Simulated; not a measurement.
# O2Cu2La2S6, r2SCAN with spin-orbit coupling: a self-consistent calculation at fixed positions

Program: an electronic-structure code (development build), plane waves with its own PAW datasets. The cell is a known structure type with other elements put in, at an estimated volume. It was generated, and needn't be a real material.

## Input

Lengths are in Å, energies in eV and positions fractional. Keys for the starting density, mixing and convergence are left out.

```yaml
crystal:
  lattice:
    - [3.543331, 0.0, 0.0]
    - [1.771665, -6.678183, 0.0]
    - [0.0, 0.0, -9.309704]
  atoms:
    - { symbol: O, position: [0.7447, 0.5106, 0.75] }
    - { symbol: O, position: [0.2553, 0.4894, 0.25] }
    - { symbol: Cu, position: [0.4613, 0.0774, 0.75] }
    - { symbol: Cu, position: [0.5387, 0.9226, 0.25] }
    - { symbol: La, position: [0.0, 0.0, 0.0] }
    - { symbol: La, position: [0.0, 0.0, 0.5] }
    - { symbol: S, position: [0.063, 0.874, 0.75] }
    - { symbol: S, position: [0.937, 0.126, 0.25] }
    - { symbol: S, position: [0.378, 0.244, 0.9515] }
    - { symbol: S, position: [0.622, 0.756, 0.4515] }
    - { symbol: S, position: [0.622, 0.756, 0.0485] }
    - { symbol: S, position: [0.378, 0.244, 0.5485] }
kpoints:
  mp_grid: { grid: [5, 3, 2], shift: [0.5, 0.0, 0.0] }
magnetization:
  noncollinear: true
  spin_orbit: true
scf:
  occupations: { method: fermi_dirac, width: 0.014 }
hamiltonian:
  pseudopotentials: { kind: paw_fr }
  xc: r2scan
basis:
  ecutwfc: 500
```

## Result

- Free energy: -32317.9294 eV per cell, -2693.1608 eV per atom (its zero depends on the PAW datasets)
- Energy extrapolated to zero smearing: -32317.9225 eV per cell
- Valence electrons: 108
- k-points at the start of the run: 16
- Spin: spinor wavefunctions, with every site's spin moment under 0.01 μB

Electrons near each atom are the smooth valence density's integral over a sphere (radii in Å: O 0.95, Cu 1.40, La 1.40, S 1.32). The spheres may overlap, only waves up to 11 Å⁻¹ are summed, and the values aren't ionic charges.

| Atom | Electrons |
|---|---|
| O 1 | 5.17 |
| O 2 | 5.17 |
| Cu 3 | 19.29 |
| Cu 4 | 19.29 |
| La 5 | 9.02 |
| La 6 | 9.02 |
| S 7 | 5.60 |
| S 8 | 5.60 |
| S 9 | 5.50 |
| S 10 | 5.50 |
| S 11 | 5.50 |
| S 12 | 5.50 |

Long-wave Fourier components of the smooth valence density, as its integral over the cell times exp(-iG·r), in electrons:

| h k l | d, Å | Re | Im |
|---|---|---|---|
| 0 1 0 | 6.678 | 45.3 | 0.00 |
| 0 1 1 | 5.426 | 14.4 | 0.00 |
| 0 1 -1 | 5.426 | -14.4 | 0.00 |
| 0 0 2 | 4.655 | -24.8 | 0.00 |
| 0 1 2 | 3.819 | -11.1 | 0.00 |
| 0 1 -2 | 3.819 | -11.1 | 0.00 |
| 1 0 0 | 3.425 | -23.4 | 0.00 |
| 1 1 0 | 3.425 | -23.4 | 0.00 |
| 0 2 0 | 3.339 | 24.1 | 0.00 |
| 1 0 1 | 3.214 | 2.71 | 0.00 |
| 1 0 -1 | 3.214 | -2.71 | 0.00 |
| 1 1 1 | 3.214 | -2.71 | 0.00 |
| 1 1 -1 | 3.214 | 2.71 | 0.00 |
| 0 2 1 | 3.143 | 20.4 | 0.00 |

A later search on this cell and these settings reached a state 202 meV per atom lower, so the state above isn't the ground state.
